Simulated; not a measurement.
# Ce4Ge8, PBE: a self-consistent calculation at fixed positions

Program: an electronic-structure code (development build), plane waves with its own PAW datasets. The system is an isolated atom, molecule or cluster in a periodic box.

## Input

Lengths are in Å, energies in eV and positions fractional. Keys for the starting density, mixing and convergence are left out.

```yaml
crystal:
  lattice:
    - [17.888038, 0.0, 0.0]
    - [0.0, 18.640597, 0.0]
    - [0.0, 0.0, 17.552434]
  atoms:
    - { symbol: Ce, position: [0.506950968, 0.466053286, 0.506974367] }
    - { symbol: Ge, position: [0.662386069, 0.524075595, 0.44578843] }
    - { symbol: Ge, position: [0.429361443, 0.42248922, 0.660582014] }
    - { symbol: Ge, position: [0.589356785, 0.319604129, 0.546804493] }
    - { symbol: Ge, position: [0.341755273, 0.500665078, 0.456295225] }
    - { symbol: Ce, position: [0.666949958, 0.363809715, 0.393372721] }
    - { symbol: Ge, position: [0.505585337, 0.621744389, 0.561569473] }
    - { symbol: Ge, position: [0.433378649, 0.514859141, 0.348748119] }
    - { symbol: Ge, position: [0.501401632, 0.397001112, 0.339417986] }
    - { symbol: Ce, position: [0.333050042, 0.367436852, 0.353119117] }
    - { symbol: Ce, position: [0.606769049, 0.680395871, 0.422150974] }
    - { symbol: Ge, position: [0.638346333, 0.585133981, 0.568159807] }
kpoints:
  mp_grid: { grid: [1, 1, 1], shift: [0.0, 0.0, 0.0] }
magnetization:
  spin_polarized: false
scf:
  occupations: { method: gaussian, width: 0.0296 }
  lower_state_search: "off"
hamiltonian:
  pseudopotentials: { kind: paw }
  xc: pbe
basis:
  ecutwfc: 420
```

## Result

- Free energy: -60647.5022 eV per cell, -5053.9585 eV per atom (its zero depends on the PAW datasets)
- Energy extrapolated to zero smearing: -60647.4734 eV per cell
- Valence electrons: 160
- k-points at the start of the run: 1
- Spin: not polarised

Electrons near each atom are the smooth valence density's integral over a sphere (radii in Å: Ce 1.40, Ge 1.40). The spheres may overlap, only waves up to 11 Å⁻¹ are summed, and the values aren't ionic charges.

| Atom | Electrons |
|---|---|
| Ce 1 | 9.31 |
| Ge 2 | 12.80 |
| Ge 3 | 12.37 |
| Ge 4 | 12.50 |
| Ge 5 | 12.69 |
| Ce 6 | 9.30 |
| Ge 7 | 12.67 |
| Ge 8 | 12.78 |
| Ge 9 | 12.78 |
| Ce 10 | 9.31 |
| Ce 11 | 9.32 |
| Ge 12 | 12.81 |

Long-wave Fourier components of the smooth valence density, as its integral over the cell times exp(-iG·r), in electrons:

| h k l | d, Å | Re | Im |
|---|---|---|---|
| 0 1 0 | 18.641 | -124 | -16.5 |
| 1 0 0 | 17.888 | -121 | 14.7 |
| 0 0 1 | 17.552 | -126 | -25.3 |
| 1 1 0 | 12.907 | 84.9 | 6.21 |
| 1 -1 0 | 12.907 | 102 | -16.5 |
| 0 1 1 | 12.779 | 87.6 | 27.1 |
| 0 1 -1 | 12.779 | 107 | -13.4 |
| 1 0 1 | 12.528 | 89.6 | -3.90 |
| 1 0 -1 | 12.528 | 97.4 | -33.8 |
| 1 1 1 | 10.398 | -57.2 | -6.30 |
| 1 1 -1 | 10.398 | -75.6 | 16.5 |
| 1 -1 1 | 10.398 | -78.4 | -0.32 |
| 1 -1 -1 | 10.398 | -75.6 | 27.3 |
| 0 2 0 | 9.320 | 50.0 | 19.4 |

This state isn't known to be the ground state.
